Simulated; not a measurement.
# Cr2O4H2, r2SCAN: a self-consistent calculation at fixed positions

Program: an electronic-structure code (development build), plane waves with its own PAW datasets. The cell is a known structure type with other elements put in, at an estimated volume. It was generated, and needn't be a real material.

## Input

Lengths are in Å, energies in eV and positions fractional. Keys for the starting density, mixing and convergence are left out.

```yaml
crystal:
  lattice:
    - [3.09924696, 0.0, 0.0]
    - [1.54962298, -6.32468413, 0.0]
    - [0.0, 0.0, -3.91292555]
  atoms:
    - { symbol: Cr, position: [0.686, 0.628, 0.75] }
    - { symbol: Cr, position: [0.314, 0.372, 0.25] }
    - { symbol: O, position: [0.2852, 0.4296, 0.7074] }
    - { symbol: O, position: [0.7148, 0.5704, 0.2074] }
    - { symbol: O, position: [0.0738, 0.8524, 0.7098] }
    - { symbol: O, position: [0.9262, 0.1476, 0.2098] }
    - { symbol: H, position: [0.005434, 0.989131, 0.59239] }
    - { symbol: H, position: [0.994566, 0.010869, 0.09239] }
kpoints:
  mp_grid: { grid: [6, 3, 5], shift: [0.0, 0.0, 0.0] }
magnetization:
  spin_polarized: true
scf:
  occupations: { method: tetrahedron }
hamiltonian:
  pseudopotentials: { kind: paw }
  xc: r2scan
basis:
  ecutwfc: 500
```

## Result

- Free energy: -9075.4886 eV per cell, -1134.4361 eV per atom (its zero depends on the PAW datasets)
- Valence electrons: 54
- k-points at the start of the run: 30
- Spin: collinear
- Total spin moment of the cell: about 6.0 μB

Electrons near each atom are the smooth valence density's integral over a sphere (radii in Å: Cr 1.40, O 0.95, H 0.66). The spheres may overlap, only waves up to 11 Å⁻¹ are summed, and the values aren't ionic charges. The spin moments are the program's own, from other spheres that don't overlap.

| Atom | Electrons | Spin moment, μB |
|---|---|---|
| Cr 1 | 13.89 | 2.31 |
| Cr 2 | 13.89 | 2.31 |
| O 3 | 5.83 | 0.03 |
| O 4 | 5.83 | 0.03 |
| O 5 | 5.87 | 0.01 |
| O 6 | 5.87 | 0.01 |
| H 7 | 1.01 | 0.00 |
| H 8 | 1.01 | 0.00 |

Long-wave Fourier components of the smooth valence density, as the integral over the cell of the density times exp(-iG·r), in electrons:

| h k l | d, Å | Re | Im |
|---|---|---|---|
| 0 1 0 | 6.325 | -19.0 | 0.00 |
| 0 1 1 | 3.328 | -17.7 | -0.94 |
| 0 1 -1 | 3.328 | 17.7 | -0.94 |
| 0 2 0 | 3.162 | 3.61 | 0.00 |
| 1 0 0 | 3.010 | -0.10 | 0.00 |
| 1 1 0 | 3.010 | -0.10 | 0.00 |
| 1 2 0 | 2.497 | 22.3 | 0.00 |
| 1 -1 0 | 2.497 | 22.3 | 0.00 |
| 0 2 1 | 2.459 | 3.02 | -3.55 |
| 0 2 -1 | 2.459 | -3.02 | -3.55 |
| 1 0 1 | 2.386 | -4.12 | 2.87 |
| 1 0 -1 | 2.386 | 4.12 | 2.87 |
| 1 1 1 | 2.386 | 4.12 | -2.87 |
| 1 1 -1 | 2.386 | -4.12 | -2.87 |

This state isn't known to be the ground state.
